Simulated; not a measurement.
# Nb5Pd4P4, BLYP +U: a self-consistent calculation at fixed positions

Program: an electronic-structure code (development build), plane waves with its own PAW datasets. The cell is strained, with displaced atoms. It was generated, and needn't be a real material.

## Input

Lengths are in Å, energies in eV and positions fractional. Keys for the starting density, mixing and convergence are left out.

```yaml
crystal:
  lattice:
    - [-0.000731, 0.001392, 3.750883]
    - [5.315503, -5.298677, 1.872435]
    - [5.329208, 5.311652, -1.874505]
  atoms:
    - { symbol: Nb, position: [0.984287, 0.013489, 0.015616] }
    - { symbol: Nb, position: [0.312146, 0.930456, 0.685389] }
    - { symbol: Nb, position: [0.321244, 0.329832, 0.927999] }
    - { symbol: Nb, position: [0.639107, 0.062616, 0.304019] }
    - { symbol: Nb, position: [0.647717, 0.707953, 0.062956] }
    - { symbol: Pd, position: [0.142418, 0.278786, 0.543874] }
    - { symbol: Pd, position: [0.468087, 0.462509, 0.273842] }
    - { symbol: Pd, position: [0.897337, 0.69874, 0.499201] }
    - { symbol: Pd, position: [0.562468, 0.553627, 0.729898] }
    - { symbol: P, position: [0.223617, 0.802487, 0.277874] }
    - { symbol: P, position: [0.113764, 0.663627, 0.835284] }
    - { symbol: P, position: [0.705108, 0.161911, 0.682677] }
    - { symbol: P, position: [0.926085, 0.295805, 0.179928] }
kpoints:
  mp_grid: { grid: [5, 3, 3], shift: [0.5, 0.0, 0.0] }
magnetization:
  spin_polarized: false
scf:
  occupations: { method: fermi_dirac }
  lower_state_search: "off"
hamiltonian:
  pseudopotentials: { kind: paw }
  xc: blyp
  hubbard: { projectors: atomic, sites: [{ species: Nb, l: d, u_eff: 2.41 }] }
total_charge: -2
basis:
  ecutwfc: 420
```

## Result

- Free energy: -53771.0587 eV per cell, -4136.2353 eV per atom (its zero depends on the PAW datasets)
- Energy extrapolated to zero smearing: -53770.9532 eV per cell
- Valence electrons: 159
- k-points at the start of the run: 23
- Spin: not polarised

Electrons near each atom are the smooth valence density's integral over a sphere (radii in Å: Nb 1.40, Pd 1.40, P 1.39). The spheres may overlap, only waves up to 11 Å⁻¹ are summed, and the values aren't ionic charges.

| Atom | Electrons |
|---|---|
| Nb 1 | 11.65 |
| Nb 2 | 11.46 |
| Nb 3 | 11.49 |
| Nb 4 | 11.45 |
| Nb 5 | 11.64 |
| Pd 6 | 17.70 |
| Pd 7 | 17.71 |
| Pd 8 | 17.49 |
| Pd 9 | 17.95 |
| P 10 | 5.00 |
| P 11 | 5.71 |
| P 12 | 5.26 |
| P 13 | 5.31 |

Eigenvalues of the Hubbard occupation matrices (for one spin):

- Nb 1 4d: 0.52 0.59 0.65 0.72 0.73
- Nb 2 4d: 0.52 0.60 0.63 0.69 0.70
- Nb 3 4d: 0.56 0.57 0.64 0.69 0.69
- Nb 4 4d: 0.53 0.59 0.64 0.67 0.73
- Nb 5 4d: 0.55 0.62 0.64 0.70 0.73

Long-wave Fourier components of the smooth valence density, as its integral over the cell times exp(-iG·r), in electrons:

| h k l | d, Å | Re | Im |
|---|---|---|---|
| 0 0 1 | 7.524 | -11.6 | 3.20 |
| 0 1 0 | 7.506 | -15.9 | 1.52 |
| 0 1 1 | 5.322 | 1.71 | -2.59 |
| 0 1 -1 | 5.306 | 9.91 | 3.38 |
| 0 0 2 | 3.762 | -0.88 | -9.06 |
| 0 2 0 | 3.753 | 0.45 | -5.35 |
| 1 0 -1 | 3.538 | -21.2 | -1.13 |
| 1 0 0 | 3.537 | -11.1 | -1.78 |
| 1 1 0 | 3.537 | 0.64 | -0.58 |
| 1 1 -1 | 3.536 | -0.80 | 3.44 |
| 0 1 2 | 3.368 | 14.8 | -3.90 |
| 0 2 1 | 3.363 | 15.3 | 0.50 |
| 0 1 -2 | 3.359 | 6.01 | 4.73 |
| 0 2 -1 | 3.354 | 8.63 | 7.46 |

This state isn't known to be the ground state.
